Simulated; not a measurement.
# Pb2O6Se2, a composed functional: a self-consistent calculation at fixed positions

Program: an electronic-structure code (development build), plane waves with its own PAW datasets. The cell is a crystal's, with a point defect. It was generated, and needn't be a real material.

## Input

Lengths are in Å, energies in eV and positions fractional. Keys for the starting density, mixing and convergence are left out.

```yaml
crystal:
  lattice:
    - [4.601894, 0.063165, 0.000398]
    - [0.076649, 5.605414, 0.046469]
    - [-1.913011, 0.02733, 6.427958]
  atoms:
    - { symbol: Pb, position: [0.606145, 0.246926, 0.28303] }
    - { symbol: Pb, position: [0.299866, 0.758504, 0.67912] }
    - { symbol: O, position: [0.073828, 0.759762, 0.13371] }
    - { symbol: Se, position: [0.915417, 0.239238, 0.854813] }
    - { symbol: O, position: [0.69087, 0.753196, 0.136588] }
    - { symbol: Se, position: [0.328367, 0.227609, 0.878606] }
    - { symbol: O, position: [0.204981, 0.487045, 0.354744] }
    - { symbol: O, position: [0.787161, 0.027184, 0.653812] }
    - { symbol: O, position: [0.797451, 0.52229, 0.633161] }
    - { symbol: O, position: [0.210071, 0.974164, 0.336399] }
kpoints:
  mp_grid: { grid: [3, 2, 2], shift: [0, 0, 0] }
magnetization:
  spin_polarized: false
scf:
  occupations: { method: fermi_dirac }
hamiltonian:
  pseudopotentials: { kind: paw }
  xc:
    exchange: pbe
    correlation: pbe
    exx: { coeff: 0.499, omega: 0.216 }
basis:
  ecutwfc: 420
```

## Result

The hybrid ran on the mesh above. Its free energy and density were then corrected to a 4×3×3 mesh, by adding the change that a PBE run showed between the two meshes.

- Free energy: -38149.4709 eV per cell, -3814.9471 eV per atom (its zero depends on the PAW datasets)
- Valence electrons: 96
- k-points at the start of the run: 8
- Spin: not polarised

Electrons near each atom are the smooth valence density's integral over a sphere (radii in Å: Pb 1.40, O 0.95, Se 1.40). The spheres may overlap, only waves up to 11 Å⁻¹ are summed, and the values aren't ionic charges.

| Atom | Electrons |
|---|---|
| Pb 1 | 11.80 |
| Pb 2 | 11.71 |
| O 3 | 5.23 |
| Se 4 | 16.16 |
| O 5 | 5.31 |
| Se 6 | 16.02 |
| O 7 | 5.27 |
| O 8 | 5.69 |
| O 9 | 5.52 |
| O 10 | 5.37 |

Long-wave Fourier components of the smooth valence density, as its integral over the cell times exp(-iG·r), in electrons:

| h k l | d, Å | Re | Im |
|---|---|---|---|
| 0 0 1 | 6.428 | 5.69 | 11.7 |
| 0 1 0 | 5.603 | 4.07 | -16.5 |
| 1 0 0 | 4.409 | 2.11 | -5.36 |
| 0 1 1 | 4.259 | 11.5 | -10.8 |
| 1 0 -1 | 4.245 | 0.54 | -7.95 |
| 0 1 -1 | 4.189 | -5.70 | -14.6 |
| 1 1 0 | 3.518 | 6.39 | 0.54 |
| 1 1 -1 | 3.415 | -24.5 | -2.37 |
| 1 -1 0 | 3.414 | -7.45 | -3.37 |
| 1 -1 -1 | 3.353 | 24.5 | 1.57 |
| 1 0 1 | 3.231 | 4.61 | 5.20 |
| 0 0 2 | 3.214 | -21.1 | 9.73 |
| 1 0 -2 | 3.043 | -12.6 | -1.77 |
| 1 1 1 | 2.837 | 4.53 | -0.54 |

This state isn't known to be the ground state.
